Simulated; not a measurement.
# O6Cr2, r2SCAN with spin-orbit coupling: a self-consistent calculation at fixed positions

Program: an electronic-structure code (development build), plane waves with its own PAW datasets. The cell is strained, with displaced atoms. It was generated, and needn't be a real material.

## Input

Lengths are in Å, energies in eV and positions fractional. Keys for the starting density, mixing and convergence are left out.

```yaml
crystal:
  lattice:
    - [2.52797926, 4.40824514, -0.01408132]
    - [2.49257723, -4.38843209, -0.0316063]
    - [0.05478889, -0.01176183, -5.90860522]
  atoms:
    - { symbol: O, position: [0.131016, 0.45491658, 0.7466871] }
    - { symbol: O, position: [0.46141021, 0.14412332, 0.25827843] }
    - { symbol: Cr, position: [0.90872927, 0.10248574, 0.75311927], spin: 3, spin_axis: [0.00927, -0.00199, -0.99996] }
    - { symbol: Cr, position: [0.11443804, 0.91755935, 0.24789633], spin: 3, spin_axis: [0.00927, -0.00199, -0.99996] }
    - { symbol: O, position: [0.88491069, 0.8806464, 0.9980265] }
    - { symbol: O, position: [0.88317228, 0.88061349, 0.49663667] }
    - { symbol: O, position: [0.67007396, 0.22389655, 0.75364281] }
    - { symbol: O, position: [0.21344993, 0.64801564, 0.25244725] }
kpoints:
  mp_grid: { grid: [4, 4, 3], shift: [0.0, 0.0, 0.5] }
magnetization:
  noncollinear: true
  spin_orbit: true
scf:
  occupations: { method: gaussian, width: 0.0774 }
hamiltonian:
  pseudopotentials: { kind: paw_fr }
  xc: r2scan
basis:
  ecutwfc: 500
```

## Result

- Free energy: -10168.6786 eV per cell, -1271.0848 eV per atom (its zero depends on the PAW datasets)
- Energy extrapolated to zero smearing: -10168.6786 eV per cell
- Valence electrons: 64
- k-points at the start of the run: 48
- Spin: spinor wavefunctions, with every site's spin moment under 0.01 μB

Electrons near each atom are the smooth valence density's integral over a sphere (radii in Å: O 0.95, Cr 1.40). The spheres may overlap, only waves up to 11 Å⁻¹ are summed, and the values aren't ionic charges.

| Atom | Electrons |
|---|---|
| O 1 | 5.71 |
| O 2 | 5.71 |
| Cr 3 | 16.16 |
| Cr 4 | 15.91 |
| O 5 | 5.69 |
| O 6 | 5.65 |
| O 7 | 5.62 |
| O 8 | 5.55 |

Long-wave Fourier components of the smooth valence density, as the integral over the cell of the density times exp(-iG·r), in electrons:

| h k l | d, Å | Re | Im |
|---|---|---|---|
| 0 0 1 | 5.908 | 0.02 | -0.05 |
| 1 -1 0 | 4.398 | 3.65 | -0.03 |
| 1 0 0 | 4.375 | 22.4 | 0.16 |
| 0 1 0 | 4.345 | 21.8 | -0.47 |
| 1 0 1 | 3.540 | -18.2 | 5.67 |
| 1 -1 -1 | 3.535 | 24.2 | 0.25 |
| 0 1 1 | 3.531 | 17.5 | -4.64 |
| 1 -1 1 | 3.521 | -23.7 | -0.07 |
| 1 0 -1 | 3.493 | 18.8 | -5.05 |
| 0 1 -1 | 3.471 | -16.8 | 4.61 |
| 0 0 2 | 2.954 | -26.6 | 1.04 |
| 2 -1 0 | 2.541 | 6.57 | 14.1 |
| 1 -2 0 | 2.523 | 8.04 | -14.6 |
| 1 1 0 | 2.510 | 15.8 | 15.1 |

This state isn't known to be the ground state.
